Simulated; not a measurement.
# Te6Nb3, PBE: a self-consistent calculation at fixed positions

Program: an electronic-structure code (development build), plane waves with its own PAW datasets. The cell is strained, with displaced atoms. It was generated, and needn't be a real material.

## Input

Lengths are in Å, energies in eV and positions fractional. Keys for the starting density, mixing and convergence are left out.

```yaml
crystal:
  lattice:
    - [-0.033657, 3.798848, -0.000128]
    - [3.120486, -1.928442, 6.812411]
    - [6.573934, -0.060575, -6.820187]
  atoms:
    - { symbol: Te, position: [0.292785, 0.570706, 0.37352] }
    - { symbol: Te, position: [0.695909, 0.413044, 0.621459] }
    - { symbol: Te, position: [0.991229, 0.968915, 0.695504] }
    - { symbol: Te, position: [0.018181, 0.016069, 0.303697] }
    - { symbol: Te, position: [0.656731, 0.347721, 0.044072] }
    - { symbol: Te, position: [0.366257, 0.700341, 0.987049] }
    - { symbol: Nb, position: [0.617332, 0.270588, 0.277118] }
    - { symbol: Nb, position: [0.373226, 0.727274, 0.710446] }
    - { symbol: Nb, position: [0.962808, 0.990795, 0.020778] }
kpoints:
  mp_grid: { grid: [5, 3, 2], shift: [0.0, 0.5, 0.0] }
magnetization:
  spin_polarized: false
scf:
  occupations: { method: fermi_dirac }
  lower_state_search: "off"
hamiltonian:
  pseudopotentials: { kind: paw }
  xc: pbe
basis:
  ecutwfc: 420
```

## Result

- Free energy: -55539.3063 eV per cell, -6171.0340 eV per atom (its zero depends on the PAW datasets)
- Energy extrapolated to zero smearing: -55539.2246 eV per cell
- Valence electrons: 135
- k-points at the start of the run: 16
- Spin: not polarised

Electrons near each atom are the smooth valence density's integral over a sphere (radii in Å: Te 1.40, Nb 1.40). The spheres may overlap, only waves up to 11 Å⁻¹ are summed, and the values aren't ionic charges.

| Atom | Electrons |
|---|---|
| Te 1 | 14.13 |
| Te 2 | 14.07 |
| Te 3 | 14.21 |
| Te 4 | 14.26 |
| Te 5 | 14.16 |
| Te 6 | 14.21 |
| Nb 7 | 11.47 |
| Nb 8 | 11.34 |
| Nb 9 | 11.26 |

Long-wave Fourier components of the smooth valence density, as its integral over the cell times exp(-iG·r), in electrons:

| h k l | d, Å | Re | Im |
|---|---|---|---|
| 0 0 1 | 8.809 | 4.88 | -4.96 |
| 0 1 0 | 6.962 | -1.22 | 2.57 |
| 0 1 -1 | 6.815 | 28.4 | 1.88 |
| 0 1 1 | 4.688 | -10.8 | 3.16 |
| 0 1 -2 | 4.555 | -8.64 | 2.66 |
| 0 0 2 | 4.404 | -4.35 | -8.24 |
| 0 2 -1 | 3.741 | -5.55 | 5.67 |
| 1 -1 0 | 3.677 | 6.54 | -1.14 |
| 1 0 0 | 3.652 | -1.99 | 1.68 |
| 1 0 -1 | 3.516 | -3.35 | 3.06 |
| 1 -1 1 | 3.495 | -3.42 | 0.37 |
| 0 2 0 | 3.481 | 12.1 | 7.61 |
| 0 2 -2 | 3.407 | -31.6 | 0.77 |
| 1 -1 -1 | 3.299 | -3.72 | 2.10 |

This state isn't known to be the ground state.
